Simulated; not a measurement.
# I, a composed functional: a self-consistent calculation at fixed positions

Program: an electronic-structure code (development build), plane waves with its own PAW datasets. The system is an isolated atom, molecule or cluster in a periodic box.

## Input

Lengths are in Å, energies in eV and positions fractional. Keys for the starting density, mixing and convergence are left out.

```yaml
crystal:
  lattice:
    - [10.134357, 0.0, 0.0]
    - [0.0, 10.21952, 0.0]
    - [0.0, 0.0, 10.323395]
  atoms:
    - { symbol: I, position: [0.5, 0.5, 0.5], spin: 1.0 }
kpoints:
  mp_grid: { grid: [1, 1, 1], shift: [0, 0, 0] }
magnetization:
  spin_polarized: true
scf:
  occupations: { method: fermi_dirac }
hamiltonian:
  pseudopotentials: { kind: paw }
  xc:
    exchange: pbe
    correlation: pbe
    exx: [{ coeff: 0.167, omega: 0.765 }, { coeff: 0.074 }]
basis:
  ecutwfc: 420
```

## Result

- Free energy: -7514.3349 eV per cell, -7514.3349 eV per atom (its zero depends on the PAW datasets)
- Energy extrapolated to zero smearing: -7514.3268 eV per cell
- Valence electrons: 17
- k-points at the start of the run: 1
- Spin: collinear
- Total spin moment of the cell: about 1.0 μB

Electrons near each atom are the smooth valence density's integral over a sphere (radii in Å: I 1.40). The spheres may overlap, only waves up to 11 Å⁻¹ are summed, and the values aren't ionic charges. The spin moments are the program's own, from other spheres that don't overlap.

| Atom | Electrons | Spin moment, μB |
|---|---|---|
| I 1 | 14.89 | 1.00 |

Long-wave Fourier components of the smooth valence density, as its integral over the cell times exp(-iG·r), in electrons:

| h k l | d, Å | Re | Im |
|---|---|---|---|
| 0 0 1 | 10.323 | -16.1 | 0.00 |
| 0 1 0 | 10.220 | -16.1 | 0.00 |
| 1 0 0 | 10.134 | -16.1 | 0.00 |
| 0 1 1 | 7.263 | 15.3 | 0.00 |
| 0 1 -1 | 7.263 | 15.3 | 0.00 |
| 1 0 1 | 7.232 | 15.4 | 0.00 |
| 1 0 -1 | 7.232 | 15.2 | 0.00 |
| 1 1 0 | 7.196 | 15.2 | 0.00 |
| 1 -1 0 | 7.196 | 15.2 | 0.00 |
| 1 1 1 | 5.903 | -14.6 | 0.00 |
| 1 1 -1 | 5.903 | -14.4 | 0.00 |
| 1 -1 1 | 5.903 | -14.6 | 0.00 |
| 1 -1 -1 | 5.903 | -14.4 | 0.00 |
| 0 0 2 | 5.162 | 13.9 | 0.00 |

This state isn't known to be the ground state.
